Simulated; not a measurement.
# Si4Fe4, r2SCAN: a self-consistent calculation at fixed positions

Program: an electronic-structure code (development build), plane waves with its own PAW datasets. The cell is a known structure type with other elements put in, at an estimated volume. It was generated, and needn't be a real material.

## Input

Lengths are in Å, energies in eV and positions fractional. Keys for the starting density, mixing and convergence are left out.

```yaml
crystal:
  lattice:
    - [4.636213, 0.0, 0.0]
    - [0.0, 4.636213, 0.0]
    - [0.0, 0.0, 4.636213]
  atoms:
    - { symbol: Si, position: [0.842, 0.842, 0.842] }
    - { symbol: Si, position: [0.658, 0.158, 0.342] }
    - { symbol: Si, position: [0.342, 0.658, 0.158] }
    - { symbol: Si, position: [0.158, 0.342, 0.658] }
    - { symbol: Fe, position: [0.135, 0.135, 0.135] }
    - { symbol: Fe, position: [0.365, 0.865, 0.635] }
    - { symbol: Fe, position: [0.635, 0.365, 0.865] }
    - { symbol: Fe, position: [0.865, 0.635, 0.365] }
kpoints:
  mp_grid: { grid: [4, 4, 4], shift: [0.0, 0.0, 0.0] }
magnetization:
  spin_polarized: false
scf:
  occupations: { method: fermi_dirac }
  lower_state_search: "off"
hamiltonian:
  pseudopotentials: { kind: paw }
  xc: r2scan
basis:
  ecutwfc: 500
```

## Result

- Free energy: -20500.6495 eV per cell, -2562.5812 eV per atom (its zero depends on the PAW datasets)
- Energy extrapolated to zero smearing: -20500.5767 eV per cell
- Valence electrons: 80
- k-points at the start of the run: 11
- Spin: not polarised

Electrons near each atom are the smooth valence density's integral over a sphere (radii in Å: Si 1.40, Fe 1.40). The spheres may overlap, only waves up to 11 Å⁻¹ are summed, and the values aren't ionic charges.

| Atom | Electrons |
|---|---|
| Si 1 | 3.64 |
| Si 2 | 3.64 |
| Si 3 | 3.64 |
| Si 4 | 3.64 |
| Fe 5 | 16.06 |
| Fe 6 | 16.06 |
| Fe 7 | 16.06 |
| Fe 8 | 16.06 |

Long-wave Fourier components of the smooth valence density, as its integral over the cell times exp(-iG·r), in electrons:

| h k l | d, Å | Re | Im |
|---|---|---|---|
| 0 1 1 | 3.278 | 0.00 | -21.6 |
| 0 1 -1 | 3.278 | 0.00 | -21.6 |
| 1 0 1 | 3.278 | 0.00 | -21.6 |
| 1 0 -1 | 3.278 | 0.00 | 21.6 |
| 1 1 0 | 3.278 | 0.00 | -21.6 |
| 1 -1 0 | 3.278 | 0.00 | -21.6 |
| 1 1 1 | 2.677 | 12.8 | 16.3 |
| 1 1 -1 | 2.677 | 12.8 | -16.3 |
| 1 -1 1 | 2.677 | 12.8 | -16.3 |
| 1 -1 -1 | 2.677 | 12.8 | 16.3 |
| 0 0 2 | 2.318 | -5.23 | 0.00 |
| 0 2 0 | 2.318 | -5.23 | 0.00 |
| 2 0 0 | 2.318 | -5.23 | 0.00 |
| 0 1 2 | 2.073 | 0.00 | -22.6 |

This state isn't known to be the ground state.
